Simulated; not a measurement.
# Sr2Zr2F12, r2SCAN: a self-consistent calculation at fixed positions

Program: an electronic-structure code (development build), plane waves with its own PAW datasets. The cell is a known structure type with other elements put in, at an estimated volume, with no exact symmetry. It was generated, and needn't be a real material.

## Input

Lengths are in Å, energies in eV and positions fractional. Keys for the starting density, mixing and convergence are left out.

```yaml
crystal:
  lattice:
    - [5.47867744, 0.01410157, -0.01484024]
    - [0.01410157, 5.39275662, -0.10223537]
    - [-0.02171496, -0.14959038, 8.02688454]
  atoms:
    - { symbol: Sr, position: [0.992018, 0.99911, 0.500852] }
    - { symbol: Sr, position: [0.000848, 0.001414, 0.002141] }
    - { symbol: Zr, position: [0.530416, 0.495426, 0.762249] }
    - { symbol: Zr, position: [0.496411, 0.51062, 0.24995] }
    - { symbol: F, position: [0.216276, 0.271956, 0.317448] }
    - { symbol: F, position: [0.734143, 0.21944, 0.820033] }
    - { symbol: F, position: [0.786236, 0.732936, 0.320894] }
    - { symbol: F, position: [0.254921, 0.795885, 0.81215] }
    - { symbol: F, position: [0.789195, 0.736239, 0.691289] }
    - { symbol: F, position: [0.25134, 0.79384, 0.174355] }
    - { symbol: F, position: [0.216656, 0.255846, 0.687561] }
    - { symbol: F, position: [0.746455, 0.213981, 0.181033] }
    - { symbol: F, position: [0.349134, 0.678508, 0.496216] }
    - { symbol: F, position: [0.325823, 0.350117, 0.002657] }
    - { symbol: F, position: [0.649294, 0.309284, 0.506519] }
    - { symbol: F, position: [0.695249, 0.665275, 0.995512] }
kpoints:
  mp_grid: { grid: [4, 4, 3], shift: [0.0, 0.0, 0.0] }
magnetization:
  spin_polarized: false
scf:
  occupations: { method: fermi_dirac }
  lower_state_search: "off"
hamiltonian:
  pseudopotentials: { kind: paw }
  xc: r2scan
basis:
  ecutwfc: 500
```

## Result

- Free energy: -25247.2777 eV per cell, -1577.9549 eV per atom (its zero depends on the PAW datasets)
- Energy extrapolated to zero smearing: -25247.2777 eV per cell
- Valence electrons: 128
- k-points at the start of the run: 26
- Spin: not polarised

Electrons near each atom are the smooth valence density's integral over a sphere (radii in Å: Sr 1.40, Zr 1.40, F 0.96). The spheres may overlap, only waves up to 11 Å⁻¹ are summed, and the values aren't ionic charges.

| Atom | Electrons |
|---|---|
| Sr 1 | 8.04 |
| Sr 2 | 8.11 |
| Zr 3 | 9.89 |
| Zr 4 | 9.72 |
| F 5 | 6.74 |
| F 6 | 6.80 |
| F 7 | 6.77 |
| F 8 | 6.74 |
| F 9 | 6.77 |
| F 10 | 6.76 |
| F 11 | 6.73 |
| F 12 | 6.75 |
| F 13 | 6.71 |
| F 14 | 6.73 |
| F 15 | 6.72 |
| F 16 | 6.74 |

Long-wave Fourier components of the smooth valence density, as the integral over the cell of the density times exp(-iG·r), in electrons:

| h k l | d, Å | Re | Im |
|---|---|---|---|
| 0 0 1 | 8.023 | 1.44 | 0.65 |
| 1 0 0 | 5.479 | -11.1 | 1.86 |
| 0 1 0 | 5.390 | -11.5 | 0.22 |
| 0 1 -1 | 4.554 | 0.48 | -0.19 |
| 1 0 -1 | 4.535 | 1.18 | 0.60 |
| 1 0 1 | 4.513 | -2.85 | -0.21 |
| 0 1 1 | 4.398 | 1.68 | 0.84 |
| 0 0 2 | 4.011 | -10.6 | 1.10 |
| 1 1 0 | 3.852 | 30.4 | -0.12 |
| 1 -1 0 | 3.833 | 30.9 | -2.45 |
| 1 1 -1 | 3.514 | 0.20 | -0.20 |
| 1 -1 1 | 3.490 | 3.08 | -1.21 |
| 1 1 1 | 3.432 | 2.73 | -0.62 |
| 1 -1 -1 | 3.428 | -4.09 | -1.12 |

This state isn't known to be the ground state.
